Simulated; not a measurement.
# PHS4Cu, r2SCAN +U: a self-consistent calculation at fixed positions

Program: an electronic-structure code (development build), plane waves with its own PAW datasets. The cell is a known structure type with other elements put in, at an estimated volume. It was generated, and needn't be a real material.

## Input

Lengths are in Å, energies in eV and positions fractional. Keys for the starting density, mixing and convergence are left out.

```yaml
crystal:
  lattice:
    - [0.0, 5.64967431, 0.0]
    - [5.64967431, 0.0, 0.0]
    - [2.82483766, 2.82483766, -4.38839301]
  atoms:
    - { symbol: P, position: [0.75, 0.25, 0.5] }
    - { symbol: H, position: [0.5, 0.5, 0.0] }
    - { symbol: S, position: [0.412, 0.9223, 0.7304] }
    - { symbol: S, position: [0.0777, 0.1424, 0.2696] }
    - { symbol: S, position: [0.8576, 0.3473, 0.7304] }
    - { symbol: S, position: [0.6527, 0.588, 0.2696] }
    - { symbol: Cu, position: [0.0, 0.0, 0.0] }
kpoints:
  mp_grid: { grid: [4, 4, 4], shift: [0.0, 0.0, 0.0] }
magnetization:
  spin_polarized: true
scf:
  occupations: { method: gaussian, width: 0.0145 }
hamiltonian:
  pseudopotentials: { kind: paw }
  xc: r2scan
  hubbard:
    projectors: all-electron-ortho-atomic
    sites: [{ species: Cu, l: d, u_eff: 3.18 }]
basis:
  ecutwfc: 500
```

## Result

- Free energy: -11028.4646 eV per cell, -1575.4949 eV per atom (its zero depends on the PAW datasets)
- Energy extrapolated to zero smearing: -11028.4644 eV per cell
- Valence electrons: 49
- k-points at the start of the run: 36 (the crystal's symmetry wasn't imposed)
- Spin: collinear
- Total spin moment of the cell: about -0.3 μB

Electrons near each atom are the smooth valence density's integral over a sphere (radii in Å: P 1.39, H 0.66, S 1.32, Cu 1.40). The spheres may overlap, only waves up to 11 Å⁻¹ are summed, and the values aren't ionic charges. The spin moments are the program's own, from other spheres that don't overlap.

| Atom | Electrons | Spin moment, μB |
|---|---|---|
| P 1 | 5.81 | 0.00 |
| H 2 | 0.37 | 0.01 |
| S 3 | 5.43 | -0.03 |
| S 4 | 5.43 | -0.03 |
| S 5 | 5.43 | -0.03 |
| S 6 | 5.43 | -0.03 |
| Cu 7 | 18.69 | -0.10 |

Eigenvalues of the Hubbard occupation matrices (spin up; spin down):

- Cu 7 3d: 0.89 0.98 0.98 0.99 0.99; 0.96 0.98 0.98 0.99 0.99

Long-wave Fourier components of the smooth valence density, as its integral over the cell times exp(-iG·r), in electrons:

| h k l | d, Å | Re | Im |
|---|---|---|---|
| 0 1 1 | 4.750 | 16.4 | 5.71 |
| 1 0 1 | 4.750 | 16.4 | -5.71 |
| 0 1 0 | 4.750 | 16.4 | -5.71 |
| 1 0 0 | 4.750 | 16.4 | 5.71 |
| 0 0 1 | 4.388 | 12.3 | 0.00 |
| 1 -1 0 | 3.995 | 13.6 | 0.00 |
| 1 1 1 | 3.995 | 13.6 | 0.00 |
| 1 1 2 | 2.954 | 16.6 | 9.51 |
| 1 -1 1 | 2.954 | 16.6 | -9.51 |
| 1 -1 -1 | 2.954 | 16.6 | 9.51 |
| 1 1 0 | 2.954 | 16.6 | -9.51 |
| 0 2 1 | 2.825 | 7.63 | 0.00 |
| 2 0 1 | 2.825 | 7.63 | 0.00 |
| 0 1 2 | 2.598 | 12.9 | -0.12 |

This state isn't known to be the ground state.
